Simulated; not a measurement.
# B4GdYb, revPBE: a self-consistent calculation at fixed positions

Program: an electronic-structure code (development build), plane waves with its own PAW datasets. The cell is a crystal's, with a point defect. It was generated, and needn't be a real material.

## Input

Lengths are in Å, energies in eV and positions fractional. Keys for the starting density, mixing and convergence are left out.

```yaml
crystal:
  lattice:
    - [4.848145, 2.838664, 0.035528]
    - [-1.648081, 2.894146, 0.032931]
    - [0.001542, 0.046039, 3.921615]
  atoms:
    - { symbol: B, position: [0.177277, 0.504034, 0.505559] }
    - { symbol: B, position: [0.653213, 0.014852, 0.498784] }
    - { symbol: B, position: [0.321133, 0.980456, 0.519353] }
    - { symbol: B, position: [0.810628, 0.506045, 0.474266] }
    - { symbol: Gd, position: [0.013163, 0.979223, 0.979492] }
    - { symbol: Yb, position: [0.505116, 0.5351, 0.992831] }
kpoints:
  mp_grid: { grid: [3, 5, 5], shift: [0.0, 0.5, 0.5] }
magnetization:
  spin_polarized: false
scf:
  occupations: { method: fermi_dirac }
  lower_state_search: "off"
hamiltonian:
  pseudopotentials: { kind: paw }
  xc: revpbe
basis:
  ecutwfc: 420
```

## Result

- Free energy: -23765.5173 eV per cell, -3960.9196 eV per atom (its zero depends on the PAW datasets)
- Energy extrapolated to zero smearing: -23765.0999 eV per cell
- Valence electrons: 54
- k-points at the start of the run: 38
- Spin: not polarised

Electrons near each atom are the smooth valence density's integral over a sphere (radii in Å: B 1.15, Gd 1.40, Yb 1.40). The spheres may overlap, only waves up to 11 Å⁻¹ are summed, and the values aren't ionic charges.

| Atom | Electrons |
|---|---|
| B 1 | 2.92 |
| B 2 | 2.93 |
| B 3 | 3.03 |
| B 4 | 2.85 |
| Gd 5 | 16.07 |
| Yb 6 | 22.27 |

Long-wave Fourier components of the smooth valence density, as its integral over the cell times exp(-iG·r), in electrons:

| h k l | d, Å | Re | Im |
|---|---|---|---|
| 1 0 0 | 5.617 | -6.55 | -0.69 |
| 0 0 1 | 3.921 | 23.7 | 2.49 |
| 0 1 0 | 3.330 | -5.67 | 5.48 |
| 1 0 1 | 3.234 | -5.14 | 0.25 |
| 1 0 -1 | 3.197 | -6.31 | -0.79 |
| 1 1 0 | 2.879 | 23.5 | -3.65 |
| 1 -1 0 | 2.850 | 22.8 | 0.67 |
| 2 0 0 | 2.809 | 22.5 | -3.00 |
| 0 1 1 | 2.563 | -5.89 | 5.06 |
| 0 1 -1 | 2.514 | -5.24 | 3.46 |
| 1 1 1 | 2.347 | 22.8 | -1.33 |
| 1 -1 -1 | 2.317 | 22.7 | -0.60 |
| 2 0 1 | 2.297 | 23.3 | -0.31 |
| 1 1 -1 | 2.295 | 22.1 | -4.54 |

This state isn't known to be the ground state.
